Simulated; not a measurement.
# TiS2Li, a composed functional: a self-consistent calculation at fixed positions

Program: an electronic-structure code (development build), plane waves with its own PAW datasets. The cell matches entry 1508368 of the Crystallography Open Database, at 0.987 times its volume per atom.

## Input

Lengths are in Å, energies in eV and positions fractional. Keys for the starting density, mixing and convergence are left out.

```yaml
crystal:
  lattice:
    - [3.393065, 0.0, 0.0]
    - [-1.696533, 2.938483, 0.0]
    - [0.0, 0.0, 5.674092]
  atoms:
    - { symbol: Ti, position: [0.0, 0.0, 0.0], spin: 1.0 }
    - { symbol: S, position: [0.3333, 0.6667, 0.25] }
    - { symbol: S, position: [0.6667, 0.3333, 0.75] }
    - { symbol: Li, position: [0.0, 0.0, 0.5] }
kpoints:
  mp_grid: { grid: [6, 6, 3], shift: [0, 0, 0] }
magnetization:
  spin_polarized: true
scf:
  occupations: { method: fermi_dirac }
hamiltonian:
  pseudopotentials: { kind: paw }
  xc: { preset: r2scan0, exx: 0.371 }
basis:
  ecutwfc: 500
```

## Result

- Free energy: -4525.1732 eV per cell, -1131.2933 eV per atom (its zero depends on the PAW datasets)
- Energy extrapolated to zero smearing: -4525.1732 eV per cell
- Valence electrons: 27
- k-points at the start of the run: 34
- Spin: collinear
- Total spin moment of the cell: about 1.0 μB

Electrons near each atom are the smooth valence density's integral over a sphere (radii in Å: Ti 1.40, S 1.32, Li 1.40). The spheres may overlap, only waves up to 11 Å⁻¹ are summed, and the values aren't ionic charges. The spin moments are the program's own, from other spheres that don't overlap.

| Atom | Electrons | Spin moment, μB |
|---|---|---|
| Ti 1 | 11.12 | 0.78 |
| S 2 | 5.64 | 0.00 |
| S 3 | 5.64 | 0.00 |
| Li 4 | 3.25 | 0.00 |

Long-wave Fourier components of the smooth valence density, as its integral over the cell times exp(-iG·r), in electrons:

| h k l | d, Å | Re | Im |
|---|---|---|---|
| 0 0 1 | 5.674 | 7.58 | 0.00 |
| 0 1 0 | 2.938 | 6.40 | 0.00 |
| 1 0 0 | 2.938 | 6.40 | 0.00 |
| 1 -1 0 | 2.938 | 6.40 | 0.00 |
| 0 0 2 | 2.837 | 3.74 | 0.00 |
| 0 1 1 | 2.609 | 8.22 | 0.00 |
| 0 1 -1 | 2.609 | 1.15 | 0.00 |
| 1 0 1 | 2.609 | 1.15 | 0.00 |
| 1 0 -1 | 2.609 | 8.22 | 0.00 |
| 1 -1 1 | 2.609 | 8.21 | 0.00 |
| 1 -1 -1 | 2.609 | 1.15 | 0.00 |
| 0 1 2 | 2.041 | 7.32 | 0.00 |
| 0 1 -2 | 2.041 | 7.13 | 0.00 |
| 1 0 2 | 2.041 | 7.13 | 0.00 |

This state isn't known to be the ground state. A hybrid can settle in a wrong state on a partly filled d or f shell, so these values are doubtful.
